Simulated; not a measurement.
# Ca2H2Ga2, a composed functional: a self-consistent calculation at fixed positions

Program: an electronic-structure code (development build), plane waves with its own PAW datasets. The cell is a known structure type with other elements put in, at an estimated volume, with no exact symmetry. It was generated, and needn't be a real material.

## Input

Lengths are in Å, energies in eV and positions fractional. Keys for the starting density, mixing and convergence are left out.

```yaml
crystal:
  lattice:
    - [3.65844585, 0.04190018, -0.03489411]
    - [0.04190018, 3.6288477, 0.0562899]
    - [-0.06216734, 0.10028787, 6.4532058]
  atoms:
    - { symbol: Ca, position: [0.053246, 0.48188, 0.179173] }
    - { symbol: Ca, position: [0.541815, 0.927096, 0.886236] }
    - { symbol: H, position: [0.005898, 0.969643, 0.00301] }
    - { symbol: H, position: [0.507495, 0.501615, 0.958344] }
    - { symbol: Ga, position: [0.962331, 0.461512, 0.693184] }
    - { symbol: Ga, position: [0.470452, 0.98085, 0.291397] }
kpoints:
  mp_grid: { grid: [5, 5, 3], shift: [0.0, 0.0, 0.0] }
magnetization:
  spin_polarized: false
scf:
  occupations: { method: tetrahedron }
  lower_state_search: "off"
hamiltonian:
  pseudopotentials: { kind: paw }
  xc: { exchange: r2scan, correlation: pbe }
basis:
  ecutwfc: 500
```

## Result

- Free energy: -11251.5131 eV per cell, -1875.2522 eV per atom (its zero depends on the PAW datasets)
- Valence electrons: 48
- k-points at the start of the run: 38
- Spin: not polarised

Electrons near each atom are the smooth valence density's integral over a sphere (radii in Å: Ca 1.40, H 0.66, Ga 1.40). The spheres may overlap, only waves up to 11 Å⁻¹ are summed, and the values aren't ionic charges.

| Atom | Electrons |
|---|---|
| Ca 1 | 8.89 |
| Ca 2 | 9.14 |
| H 3 | 0.75 |
| H 4 | 0.79 |
| Ga 5 | 11.84 |
| Ga 6 | 12.11 |

Long-wave Fourier components of the smooth valence density, as its integral over the cell times exp(-iG·r), in electrons:

| h k l | d, Å | Re | Im |
|---|---|---|---|
| 0 0 1 | 6.450 | 4.84 | -2.26 |
| 1 0 0 | 3.657 | -0.34 | 0.05 |
| 0 1 0 | 3.627 | -0.36 | 1.14 |
| 0 0 2 | 3.225 | -16.7 | 0.17 |
| 1 0 -1 | 3.209 | 3.83 | -8.41 |
| 0 1 1 | 3.204 | 3.14 | -6.58 |
| 1 0 1 | 3.155 | -9.22 | 8.43 |
| 0 1 -1 | 3.120 | 1.38 | 11.2 |
| 1 1 0 | 2.606 | -23.5 | -6.17 |
| 1 -1 0 | 2.546 | -22.9 | 4.48 |
| 0 1 2 | 2.448 | -1.57 | 17.7 |
| 1 0 -2 | 2.443 | -1.96 | 18.1 |
| 1 1 1 | 2.423 | 2.77 | 3.64 |
| 1 1 -1 | 2.409 | -2.33 | -0.18 |

This state isn't known to be the ground state.
